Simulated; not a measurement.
# Sc2Ni4Si4KLaO2, PBE: a self-consistent calculation at fixed positions

Program: an electronic-structure code (development build), plane waves with its own PAW datasets. The cell is a stack of two films. It was generated, and needn't be a real material.

## Input

Lengths are in Å, energies in eV and positions fractional. Keys for the starting density, mixing and convergence are left out.

```yaml
crystal:
  lattice:
    - [3.720316, -0.01052, -0.011898]
    - [-1.843955, -5.87502, 0.001703]
    - [-0.033581, 0.007781, 10.513969]
  atoms:
    - { symbol: Sc, position: [0.665606, 0.177311, 0.261016] }
    - { symbol: Sc, position: [0.81534, 0.459127, 0.555942] }
    - { symbol: Ni, position: [0.83363, 0.492573, 0.038323] }
    - { symbol: Ni, position: [0.970746, 0.750056, 0.327462] }
    - { symbol: Ni, position: [0.392602, 0.625362, 0.184428] }
    - { symbol: Ni, position: [0.533929, 0.881141, 0.483293] }
    - { symbol: Si, position: [0.257077, 0.282433, 0.072202] }
    - { symbol: Si, position: [0.356238, 0.536357, 0.369903] }
    - { symbol: Si, position: [0.037025, 0.838968, 0.145138] }
    - { symbol: Si, position: [0.12922, 0.114718, 0.442957] }
    - { symbol: K, position: [0.514722, 0.93847, 0.936612] }
    - { symbol: La, position: [0.230918, 0.399231, 0.775393] }
    - { symbol: O, position: [0.851678, 0.639631, 0.85726] }
    - { symbol: O, position: [0.627175, 0.168468, 0.683871] }
kpoints:
  mp_grid: { grid: [5, 3, 2], shift: [0.5, 0.5, 0.0] }
magnetization:
  spin_polarized: false
scf:
  occupations: { method: fermi_dirac }
  lower_state_search: "off"
hamiltonian:
  pseudopotentials: { kind: paw }
  xc: pbe
basis:
  ecutwfc: 420
```

## Result

- Free energy: -39101.4317 eV per cell, -2792.9594 eV per atom (its zero depends on the PAW datasets)
- Energy extrapolated to zero smearing: -39101.2899 eV per cell
- Valence electrons: 142
- k-points at the start of the run: 16
- Spin: not polarised

Electrons near each atom are the smooth valence density's integral over a sphere (radii in Å: Sc 1.40, Ni 1.38, Si 1.40, K 1.40, La 1.40, O 0.95). The spheres may overlap, only waves up to 11 Å⁻¹ are summed, and the values aren't ionic charges.

| Atom | Electrons |
|---|---|
| Sc 1 | 9.61 |
| Sc 2 | 9.67 |
| Ni 3 | 18.00 |
| Ni 4 | 18.34 |
| Ni 5 | 18.39 |
| Ni 6 | 17.69 |
| Si 7 | 3.63 |
| Si 8 | 4.06 |
| Si 9 | 4.08 |
| Si 10 | 3.47 |
| K 11 | 7.99 |
| La 12 | 8.31 |
| O 13 | 5.57 |
| O 14 | 5.56 |

Long-wave Fourier components of the smooth valence density, as its integral over the cell times exp(-iG·r), in electrons:

| h k l | d, Å | Re | Im |
|---|---|---|---|
| 0 0 1 | 10.514 | -1.77 | -29.7 |
| 0 1 0 | 5.880 | -21.1 | 24.0 |
| 0 0 2 | 5.257 | 3.82 | 1.46 |
| 0 1 -1 | 5.135 | -46.0 | -8.41 |
| 0 1 1 | 5.129 | 1.17 | -2.35 |
| 0 1 -2 | 3.922 | 18.6 | -14.9 |
| 0 1 2 | 3.916 | -11.0 | 21.7 |
| 1 0 0 | 3.553 | -8.91 | 20.6 |
| 1 -1 0 | 3.541 | -25.5 | -5.13 |
| 0 0 3 | 3.505 | -4.93 | 2.15 |
| 1 0 -1 | 3.372 | 8.71 | 0.04 |
| 1 -1 -1 | 3.362 | 2.81 | -6.27 |
| 1 0 1 | 3.359 | 3.41 | -2.36 |
| 1 -1 1 | 3.350 | 2.59 | -7.26 |

This state isn't known to be the ground state.
